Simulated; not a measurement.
# Bi2Cr4S4, PBE: a self-consistent calculation at fixed positions

Program: an electronic-structure code (development build), plane waves with its own PAW datasets. The cell is a known structure type with other elements put in, at an estimated volume. It was generated, and needn't be a real material.

## Input

Lengths are in Å, energies in eV and positions fractional. Keys for the starting density, mixing and convergence are left out.

```yaml
crystal:
  lattice:
    - [1.91613183, 5.74839548, -6.78724962]
    - [3.83226365, 0.0, 0.0]
    - [-1.91613183, 1.91613183, 6.78724962]
  symmetry: { detect: false, time_reversal: true }
  atoms:
    - { symbol: Bi, position: [0.0, 0.0, 0.0] }
    - { symbol: Bi, position: [0.5, 0.0, 0.5] }
    - { symbol: Cr, position: [0.125, 0.25, 0.625], spin: 3.0 }
    - { symbol: Cr, position: [0.625, 0.25, 0.125], spin: 3.0 }
    - { symbol: Cr, position: [0.375, 0.75, 0.875], spin: 3.0 }
    - { symbol: Cr, position: [0.875, 0.75, 0.375], spin: 3.0 }
    - { symbol: S, position: [0.32, 0.36, 0.04] }
    - { symbol: S, position: [0.82, 0.36, 0.54] }
    - { symbol: S, position: [0.18, 0.64, 0.46] }
    - { symbol: S, position: [0.68, 0.64, 0.96] }
kpoints:
  mp_grid: { grid: [3, 5, 3], shift: [0.0, 0.0, 0.0] }
magnetization:
  spin_polarized: true
  magnetic_field: -62.27
scf:
  occupations: { method: fermi_dirac }
  lower_state_search: standard
hamiltonian:
  pseudopotentials: { kind: paw }
  xc: pbe
total_charge: 1
basis:
  ecutwfc: 420
```

## Result

- Free energy: -41923.8262 eV per cell, -4192.3826 eV per atom (its zero depends on the PAW datasets)
- Energy extrapolated to zero smearing: -41923.6479 eV per cell
- Valence electrons: 109
- k-points at the start of the run: 23
- Spin: collinear
- Total spin moment of the cell: about -0.1 μB

Electrons near each atom are the smooth valence density's integral over a sphere (radii in Å: Bi 1.40, Cr 1.40, S 1.32). The spheres may overlap, only waves up to 11 Å⁻¹ are summed, and the values aren't ionic charges. The spin moments are the program's own, from other spheres that don't overlap.

| Atom | Electrons | Spin moment, μB |
|---|---|---|
| Bi 1 | 12.49 | -0.01 |
| Bi 2 | 12.49 | -0.01 |
| Cr 3 | 13.36 | -2.54 |
| Cr 4 | 13.36 | -2.54 |
| Cr 5 | 13.36 | 2.53 |
| Cr 6 | 13.36 | 2.53 |
| S 7 | 5.37 | 0.00 |
| S 8 | 5.37 | 0.00 |
| S 9 | 5.37 | 0.00 |
| S 10 | 5.37 | 0.00 |

Long-wave Fourier components of the smooth valence density, as its integral over the cell times exp(-iG·r), in electrons:

| h k l | d, Å | Re | Im |
|---|---|---|---|
| 1 0 -1 | 6.787 | -29.1 | 0.00 |
| 1 0 1 | 3.688 | 10.0 | 0.00 |
| 2 0 0 | 3.688 | 10.0 | 0.00 |
| 1 1 -1 | 3.688 | 10.0 | 0.00 |
| 0 1 0 | 3.688 | 10.0 | 0.00 |
| 2 0 -2 | 3.394 | 46.6 | 0.00 |
| 0 0 2 | 2.924 | 23.9 | 0.00 |
| 3 0 -1 | 2.924 | 23.9 | 0.00 |
| 2 1 -2 | 2.924 | 23.9 | 0.00 |
| 1 -1 -1 | 2.924 | 23.9 | 0.00 |
| 1 -1 1 | 2.710 | -12.3 | 0.00 |
| 2 1 0 | 2.710 | -12.3 | 0.00 |
| 0 1 -2 | 2.517 | 44.1 | 0.00 |
| 3 1 -1 | 2.517 | 44.1 | 0.00 |

This state isn't known to be the ground state.
